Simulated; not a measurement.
# Cu3WS4, a composed functional: a self-consistent calculation at fixed positions

Program: an electronic-structure code (development build), plane waves with its own PAW datasets. The cell is a known structure type with other elements put in, at an estimated volume. It was generated, and needn't be a real material.

## Input

Lengths are in Å, energies in eV and positions fractional. Keys for the starting density, mixing and convergence are left out.

```yaml
crystal:
  lattice:
    - [5.487718, 0.0, 0.0]
    - [0.0, 5.487718, 0.0]
    - [0.0, 0.0, 5.487718]
  atoms:
    - { symbol: Cu, position: [0.5, 0.0, 0.0] }
    - { symbol: Cu, position: [0.0, 0.5, 0.0] }
    - { symbol: Cu, position: [0.0, 0.0, 0.5] }
    - { symbol: W, position: [0.0, 0.0, 0.0] }
    - { symbol: S, position: [0.2372, 0.2372, 0.2372] }
    - { symbol: S, position: [0.2372, 0.7628, 0.7628] }
    - { symbol: S, position: [0.7628, 0.7628, 0.2372] }
    - { symbol: S, position: [0.7628, 0.2372, 0.7628] }
kpoints:
  mp_grid: { grid: [2, 2, 2], shift: [0, 0, 0] }
magnetization:
  spin_polarized: false
scf:
  occupations: { method: fermi_dirac }
hamiltonian:
  pseudopotentials: { kind: paw }
  xc: { preset: r2scan0, exx: 0.184 }
basis:
  ecutwfc: 500
```

## Result

The hybrid ran on the mesh above. Its free energy and density were then corrected to a 4×4×4 mesh, by adding the change that an r2SCAN run showed between the two meshes.

- Free energy: -33908.7261 eV per cell, -4238.5908 eV per atom (its zero depends on the PAW datasets)
- Valence electrons: 95
- k-points at the start of the run: 4
- Spin: not polarised

Electrons near each atom are the smooth valence density's integral over a sphere (radii in Å: Cu 1.40, W 1.40, S 1.32). The spheres may overlap, only waves up to 11 Å⁻¹ are summed, and the values aren't ionic charges.

| Atom | Electrons |
|---|---|
| Cu 1 | 18.83 |
| Cu 2 | 18.83 |
| Cu 3 | 18.83 |
| W 4 | 12.92 |
| S 5 | 5.53 |
| S 6 | 5.53 |
| S 7 | 5.53 |
| S 8 | 5.53 |

Long-wave Fourier components of the smooth valence density, as its integral over the cell times exp(-iG·r), in electrons:

| h k l | d, Å | Re | Im |
|---|---|---|---|
| 0 0 1 | 5.488 | 30.0 | 0.00 |
| 0 1 0 | 5.488 | 30.0 | 0.00 |
| 1 0 0 | 5.488 | 30.0 | 0.00 |
| 0 1 1 | 3.880 | -6.71 | 0.00 |
| 0 1 -1 | 3.880 | -6.71 | 0.00 |
| 1 0 1 | 3.880 | -6.71 | 0.00 |
| 1 0 -1 | 3.880 | -6.71 | 0.00 |
| 1 1 0 | 3.880 | -6.71 | 0.00 |
| 1 -1 0 | 3.880 | -6.71 | 0.00 |
| 1 1 1 | 3.168 | -37.1 | 11.3 |
| 1 1 -1 | 3.168 | -37.1 | -11.3 |
| 1 -1 1 | 3.168 | -37.1 | -11.3 |
| 1 -1 -1 | 3.168 | -37.1 | 11.3 |
| 0 0 2 | 2.744 | 40.0 | 0.00 |

This state isn't known to be the ground state.
